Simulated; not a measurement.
# Rb2CrBr4CeP2O6H2, PBE: a self-consistent calculation at fixed positions

Program: an electronic-structure code (development build), plane waves with its own PAW datasets. The cell is a stack of two films. It was generated, and needn't be a real material.

## Input

Lengths are in Å, energies in eV and positions fractional. Keys for the starting density, mixing and convergence are left out.

```yaml
crystal:
  lattice:
    - [5.392059, -0.102706, 0.011221]
    - [2.54631, 8.099284, -0.029645]
    - [0.018771, -0.040457, 9.001913]
  atoms:
    - { symbol: Rb, position: [0.425049, 0.897168, 0.363081] }
    - { symbol: Rb, position: [0.664012, 0.388867, 0.508585] }
    - { symbol: Cr, position: [0.066801, 0.551668, 0.15935] }
    - { symbol: Br, position: [0.188685, 0.360173, 0.512003] }
    - { symbol: Br, position: [0.739188, 0.25816, 0.232528] }
    - { symbol: Br, position: [0.91967, 0.920799, 0.348562] }
    - { symbol: Br, position: [0.456536, 0.809304, 0.061469] }
    - { symbol: Ce, position: [0.151639, 0.18481, 0.664504] }
    - { symbol: P, position: [0.931837, 0.663157, 0.798823] }
    - { symbol: P, position: [0.646092, 0.178948, 0.917004] }
    - { symbol: O, position: [0.158191, 0.66221, 0.888652] }
    - { symbol: O, position: [0.693853, 0.671673, 0.879934] }
    - { symbol: O, position: [0.018551, 0.483648, 0.718307] }
    - { symbol: O, position: [0.906312, 0.130962, 0.819087] }
    - { symbol: O, position: [0.44629, 0.134852, 0.818551] }
    - { symbol: O, position: [0.292082, 0.899231, 0.599159] }
    - { symbol: H, position: [0.862863, 0.787328, 0.699009] }
    - { symbol: H, position: [0.451024, 0.586531, 0.618122] }
kpoints:
  mp_grid: { grid: [4, 3, 2], shift: [0.5, 0.0, 0.0] }
magnetization:
  spin_polarized: false
scf:
  occupations: { method: fermi_dirac }
  lower_state_search: "off"
hamiltonian:
  pseudopotentials: { kind: paw }
  xc: pbe
basis:
  ecutwfc: 420
```

## Result

- Free energy: -32554.1820 eV per cell, -1808.5657 eV per atom (its zero depends on the PAW datasets)
- Energy extrapolated to zero smearing: -32553.7679 eV per cell
- Valence electrons: 120
- k-points at the start of the run: 12
- Spin: not polarised

Electrons near each atom are the smooth valence density's integral over a sphere (radii in Å: Rb 1.40, Cr 1.40, Br 1.40, Ce 1.40, P 1.39, O 0.95, H 0.66). The spheres may overlap, only waves up to 11 Å⁻¹ are summed, and the values aren't ionic charges.

| Atom | Electrons |
|---|---|
| Rb 1 | 7.73 |
| Rb 2 | 7.74 |
| Cr 3 | 12.44 |
| Br 4 | 6.95 |
| Br 5 | 6.07 |
| Br 6 | 6.15 |
| Br 7 | 5.93 |
| Ce 8 | 10.19 |
| P 9 | 9.15 |
| P 10 | 6.49 |
| O 11 | 5.87 |
| O 12 | 5.89 |
| O 13 | 5.81 |
| O 14 | 5.85 |
| O 15 | 5.93 |
| O 16 | 5.42 |
| H 17 | 0.80 |
| H 18 | 0.53 |

Long-wave Fourier components of the smooth valence density, as its integral over the cell times exp(-iG·r), in electrons:

| h k l | d, Å | Re | Im |
|---|---|---|---|
| 0 0 1 | 9.002 | -3.23 | 14.3 |
| 0 1 0 | 8.146 | -4.38 | -1.91 |
| 0 1 -1 | 6.066 | -16.2 | 11.5 |
| 0 1 1 | 6.014 | 3.45 | 15.9 |
| 1 0 0 | 5.175 | 12.7 | -7.31 |
| 1 1 0 | 5.061 | -11.9 | -3.93 |
| 0 0 2 | 4.501 | -11.8 | 2.35 |
| 1 0 1 | 4.499 | 6.95 | 11.0 |
| 1 0 -1 | 4.473 | -3.03 | 3.22 |
| 1 1 1 | 4.413 | 2.93 | 5.87 |
| 1 1 -1 | 4.409 | -11.7 | 19.9 |
| 0 2 0 | 4.073 | -2.30 | -6.79 |
| 0 1 -2 | 3.954 | 3.20 | -9.30 |
| 0 1 2 | 3.925 | -7.26 | 17.7 |

This state isn't known to be the ground state.
